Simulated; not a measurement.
# Li4Mn2O4, LDA +U: a self-consistent calculation at fixed positions

Program: an electronic-structure code (development build), plane waves with its own PAW datasets. The cell matches entry 1513959 of the Crystallography Open Database, at 0.999 times its volume per atom.

## Input

Lengths are in Å, energies in eV and positions fractional. Keys for the starting density, mixing and convergence are left out.

```yaml
crystal:
  lattice:
    - [1.59705976, 2.76618748, 0.0]
    - [-1.59705976, 2.76618748, 5.30153859]
    - [3.19411952, 0.0, 5.30153859]
  atoms:
    - { symbol: Li, position: [0.3045, 0.0288, 0.3622] }
    - { symbol: Li, position: [0.8045, 0.5288, 0.8622] }
    - { symbol: Li, position: [0.1955, 0.4712, 0.1378] }
    - { symbol: Li, position: [0.6955, 0.9712, 0.6378] }
    - { symbol: Mn, position: [0.0, 0.0, 0.0], spin: 4.5 }
    - { symbol: Mn, position: [0.5, 0.5, 0.5], spin: 4.5 }
    - { symbol: O, position: [0.3755, 0.2912, 0.9578] }
    - { symbol: O, position: [0.8755, 0.7912, 0.4578] }
    - { symbol: O, position: [0.1245, 0.2088, 0.5422] }
    - { symbol: O, position: [0.6245, 0.7088, 0.0422] }
kpoints:
  mp_grid: { grid: [6, 4, 4], shift: [0.0, 0.0, 0.0] }
magnetization:
  spin_polarized: true
scf:
  occupations: { method: fermi_dirac }
  lower_state_search: full
hamiltonian:
  pseudopotentials: { kind: paw }
  xc: lda
  hubbard:
    projectors: all-electron-ortho-atomic
    sites: [{ species: Mn, l: d, u_eff: 6.92 }]
basis:
  ecutwfc: 420
```

## Result

- Free energy: -10713.2051 eV per cell, -1071.3205 eV per atom (its zero depends on the PAW datasets)
- Energy extrapolated to zero smearing: -10713.2051 eV per cell
- Valence electrons: 66
- k-points at the start of the run: 52 (the crystal's symmetry wasn't imposed)
- Spin: collinear
- Total spin moment of the cell: about 0.0 μB

Electrons near each atom are the smooth valence density's integral over a sphere (radii in Å: Li 1.40, Mn 1.40, O 0.95). The spheres may overlap, only waves up to 11 Å⁻¹ are summed, and the values aren't ionic charges. The spin moments are the program's own, from other spheres that don't overlap.

| Atom | Electrons | Spin moment, μB |
|---|---|---|
| Li 1 | 3.94 | 0.00 |
| Li 2 | 3.94 | 0.00 |
| Li 3 | 3.94 | 0.00 |
| Li 4 | 3.94 | 0.00 |
| Mn 5 | 14.05 | -4.33 |
| Mn 6 | 14.05 | 4.33 |
| O 7 | 5.67 | -0.02 |
| O 8 | 5.67 | 0.02 |
| O 9 | 5.67 | 0.02 |
| O 10 | 5.67 | -0.02 |

Long-wave Fourier components of the smooth valence density, as its integral over the cell times exp(-iG·r), in electrons:

| h k l | d, Å | Re | Im |
|---|---|---|---|
| 0 1 1 | 5.301 | 18.4 | 0.00 |
| 0 1 -1 | 2.766 | 7.38 | 0.00 |
| 1 0 1 | 2.766 | 7.40 | 0.00 |
| 1 1 0 | 2.766 | 7.40 | 0.00 |
| 0 2 2 | 2.651 | 3.84 | 0.00 |
| 0 0 2 | 2.452 | 30.4 | 0.00 |
| 0 2 0 | 2.452 | 11.1 | 0.00 |
| 1 -1 0 | 2.452 | 30.4 | 0.00 |
| 1 1 2 | 2.452 | 11.1 | 0.00 |
| 1 0 -1 | 2.452 | 11.1 | 0.00 |
| 1 2 1 | 2.452 | 30.4 | 0.00 |
| 0 3 1 | 1.914 | 14.5 | 0.00 |
| 1 -2 -1 | 1.914 | 24.5 | 0.00 |
| 0 1 3 | 1.914 | 24.6 | 0.00 |

This state isn't known to be the ground state.
